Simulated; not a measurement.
# Zr6Ag4, a composed functional: a self-consistent calculation at fixed positions

Program: an electronic-structure code (development build), plane waves with its own PAW datasets. The cell is a known structure type with other elements put in, at an estimated volume, with no exact symmetry. It was generated, and needn't be a real material.

## Input

Lengths are in Å, energies in eV and positions fractional. Keys for the starting density, mixing and convergence are left out.

```yaml
crystal:
  lattice:
    - [7.28074571, -0.0513616, 0.00193373]
    - [-0.0513616, 7.28113145, 0.06458268]
    - [0.001032, 0.03446288, 3.80977858]
  atoms:
    - { symbol: Zr, position: [0.115664, 0.697554, 0.482174] }
    - { symbol: Zr, position: [0.271407, 0.138728, 0.51343] }
    - { symbol: Zr, position: [0.806971, 0.348501, 0.474345] }
    - { symbol: Zr, position: [0.647529, 0.819773, 0.530669] }
    - { symbol: Ag, position: [0.391219, 0.887347, 0.987085] }
    - { symbol: Ag, position: [0.143495, 0.366932, 0.015192] }
    - { symbol: Ag, position: [0.659669, 0.147917, 0.98038] }
    - { symbol: Ag, position: [0.848362, 0.606832, 0.998099] }
    - { symbol: Zr, position: [0.977602, 0.994731, 0.954252] }
    - { symbol: Zr, position: [0.468177, 0.478307, 0.995163] }
kpoints:
  mp_grid: { grid: [3, 3, 5], shift: [0.0, 0.5, 0.0] }
magnetization:
  spin_polarized: false
scf:
  occupations: { method: fermi_dirac, width: 0.1435 }
  lower_state_search: "off"
hamiltonian:
  pseudopotentials: { kind: paw }
  xc:
    exchange: { pbe: { weight: 1.0, kappa: 0.909, mu: 0.2145 } }
    correlation: lda
basis:
  ecutwfc: 420
```

## Result

- Free energy: -55923.0220 eV per cell, -5592.3022 eV per atom (its zero depends on the PAW datasets)
- Energy extrapolated to zero smearing: -55922.5521 eV per cell
- Valence electrons: 148
- k-points at the start of the run: 23
- Spin: not polarised

Electrons near each atom are the smooth valence density's integral over a sphere (radii in Å: Zr 1.40, Ag 1.40). The spheres may overlap, only waves up to 11 Å⁻¹ are summed, and the values aren't ionic charges.

| Atom | Electrons |
|---|---|
| Zr 1 | 10.04 |
| Zr 2 | 10.14 |
| Zr 3 | 10.18 |
| Zr 4 | 10.07 |
| Ag 5 | 18.45 |
| Ag 6 | 18.50 |
| Ag 7 | 18.52 |
| Ag 8 | 18.55 |
| Zr 9 | 10.21 |
| Zr 10 | 10.09 |

Long-wave Fourier components of the smooth valence density, as its integral over the cell times exp(-iG·r), in electrons:

| h k l | d, Å | Re | Im |
|---|---|---|---|
| 1 0 0 | 7.280 | 1.96 | 4.51 |
| 0 1 0 | 7.280 | 0.16 | -2.98 |
| 1 -1 0 | 5.184 | -17.0 | -2.69 |
| 1 1 0 | 5.112 | -19.4 | -5.62 |
| 0 0 1 | 3.809 | 43.0 | 4.17 |
| 2 0 0 | 3.640 | -11.1 | -2.07 |
| 0 2 0 | 3.640 | 0.19 | 4.04 |
| 0 1 1 | 3.400 | -4.05 | 0.01 |
| 1 0 1 | 3.376 | -6.24 | -0.09 |
| 1 0 -1 | 3.374 | -2.12 | 5.03 |
| 0 1 -1 | 3.351 | -1.23 | -12.1 |
| 2 -1 0 | 3.274 | 21.3 | -14.3 |
| 1 -2 0 | 3.274 | -22.1 | 4.79 |
| 2 1 0 | 3.237 | -16.6 | 12.1 |

This state isn't known to be the ground state.
